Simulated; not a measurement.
# LaSi2Ru2, a composed functional: a self-consistent calculation at fixed positions

Program: an electronic-structure code (development build), plane waves with its own PAW datasets. The cell is a known structure type with other elements put in, at an estimated volume. It was generated, and needn't be a real material.

## Input

Lengths are in Å, energies in eV and positions fractional. Keys for the starting density, mixing and convergence are left out.

```yaml
crystal:
  lattice:
    - [0.0, 4.214799, 0.0]
    - [4.214799, 0.0, 0.0]
    - [2.1074, 2.1074, -4.817]
  atoms:
    - { symbol: La, position: [0.0, 0.0, 0.0] }
    - { symbol: Si, position: [0.375, 0.375, 0.25] }
    - { symbol: Si, position: [0.625, 0.625, 0.75] }
    - { symbol: Ru, position: [0.75, 0.25, 0.5] }
    - { symbol: Ru, position: [0.25, 0.75, 0.5] }
kpoints:
  mp_grid: { grid: [5, 5, 4], shift: [0.0, 0.0, 0.0] }
magnetization:
  spin_polarized: false
scf:
  occupations: { method: fermi_dirac }
  lower_state_search: "off"
hamiltonian:
  pseudopotentials: { kind: paw }
  xc: { exchange: { slater: 0.14, b88: 0.86 }, correlation: pbe }
basis:
  ecutwfc: 420
```

## Result

- Free energy: -19245.1719 eV per cell, -3849.0344 eV per atom (its zero depends on the PAW datasets)
- Energy extrapolated to zero smearing: -19245.1260 eV per cell
- Valence electrons: 51
- k-points at the start of the run: 33
- Spin: not polarised

Electrons near each atom are the smooth valence density's integral over a sphere (radii in Å: La 1.40, Si 1.40, Ru 1.40). The spheres may overlap, only waves up to 11 Å⁻¹ are summed, and the values aren't ionic charges.

| Atom | Electrons |
|---|---|
| La 1 | 8.30 |
| Si 2 | 3.89 |
| Si 3 | 3.89 |
| Ru 4 | 15.39 |
| Ru 5 | 15.39 |

Long-wave Fourier components of the smooth valence density, as its integral over the cell times exp(-iG·r), in electrons:

| h k l | d, Å | Re | Im |
|---|---|---|---|
| 0 0 1 | 4.817 | -19.0 | 0.00 |
| 0 1 0 | 3.861 | 3.13 | 0.00 |
| 0 1 1 | 3.861 | 3.13 | 0.00 |
| 1 0 0 | 3.861 | 3.13 | 0.00 |
| 1 0 1 | 3.861 | 3.13 | 0.00 |
| 1 1 1 | 2.980 | -13.2 | 0.00 |
| 1 -1 0 | 2.980 | -13.2 | 0.00 |
| 0 1 -1 | 2.554 | 3.78 | 0.00 |
| 1 0 -1 | 2.554 | 3.78 | 0.00 |
| 0 1 2 | 2.554 | 3.77 | 0.00 |
| 1 0 2 | 2.554 | 3.77 | 0.00 |
| 1 1 0 | 2.534 | 19.0 | 0.00 |
| 1 1 2 | 2.534 | 19.0 | 0.00 |
| 1 -1 1 | 2.534 | 19.0 | 0.00 |

This state isn't known to be the ground state.
